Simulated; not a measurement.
# Na4I2O, r2SCAN: a self-consistent calculation at fixed positions

Program: an electronic-structure code (development build), plane waves with its own PAW datasets. The cell is a crystal's, with a point defect. It was generated, and needn't be a real material.

## Input

Lengths are in Å, energies in eV and positions fractional. Keys for the starting density, mixing and convergence are left out.

```yaml
crystal:
  lattice:
    - [0.035282, 4.829323, -0.08333]
    - [4.768262, 0.035282, -0.03328]
    - [2.458768, 2.575016, -8.166032]
  atoms:
    - { symbol: Na, position: [0.398454, 0.410243, 0.255081] }
    - { symbol: I, position: [0.623542, 0.625444, 0.732803] }
    - { symbol: Na, position: [0.13793, 0.159137, 0.688185] }
    - { symbol: Na, position: [0.844696, 0.790159, 0.373655] }
    - { symbol: Na, position: [0.495011, 0.977578, 0.008934] }
    - { symbol: I, position: [0.997308, 0.542412, 0.984944] }
    - { symbol: O, position: [0.964365, 0.9957, 0.99527] }
kpoints:
  mp_grid: { grid: [4, 4, 3], shift: [0.0, 0.5, 0.5] }
magnetization:
  spin_polarized: false
scf:
  occupations: { method: gaussian, width: 0.2173 }
  lower_state_search: "off"
hamiltonian:
  pseudopotentials: { kind: paw }
  xc: r2scan
basis:
  ecutwfc: 500
```

## Result

- Free energy: -21580.0687 eV per cell, -3082.8670 eV per atom (its zero depends on the PAW datasets)
- Energy extrapolated to zero smearing: -21580.0420 eV per cell
- Valence electrons: 76
- k-points at the start of the run: 24
- Spin: not polarised

Electrons near each atom are the smooth valence density's integral over a sphere (radii in Å: Na 1.40, I 1.40, O 0.95). The spheres may overlap, only waves up to 11 Å⁻¹ are summed, and the values aren't ionic charges.

| Atom | Electrons |
|---|---|
| Na 1 | 8.26 |
| I 2 | 15.19 |
| Na 3 | 8.19 |
| Na 4 | 8.22 |
| Na 5 | 8.33 |
| I 6 | 15.13 |
| O 7 | 5.55 |

Long-wave Fourier components of the smooth valence density, as the integral over the cell of the density times exp(-iG·r), in electrons:

| h k l | d, Å | Re | Im |
|---|---|---|---|
| 0 0 1 | 8.104 | 18.9 | 10.2 |
| 1 0 1 | 4.670 | 3.31 | -1.93 |
| 0 1 1 | 4.591 | -4.05 | -1.05 |
| 1 0 0 | 4.583 | 4.57 | 6.58 |
| 0 1 0 | 4.557 | -9.67 | 11.1 |
| 0 0 2 | 4.052 | -0.13 | 1.67 |
| 1 0 2 | 3.663 | 12.2 | 6.48 |
| 0 1 2 | 3.599 | 2.81 | 1.98 |
| 0 1 -1 | 3.551 | 1.14 | 1.80 |
| 1 0 -1 | 3.539 | 8.97 | -2.16 |
| 1 1 1 | 3.417 | 18.2 | 1.08 |
| 1 -1 0 | 3.368 | 18.6 | -2.10 |
| 1 1 2 | 3.188 | -26.2 | 7.34 |
| 1 -1 1 | 3.126 | -22.2 | 4.96 |

This state isn't known to be the ground state.
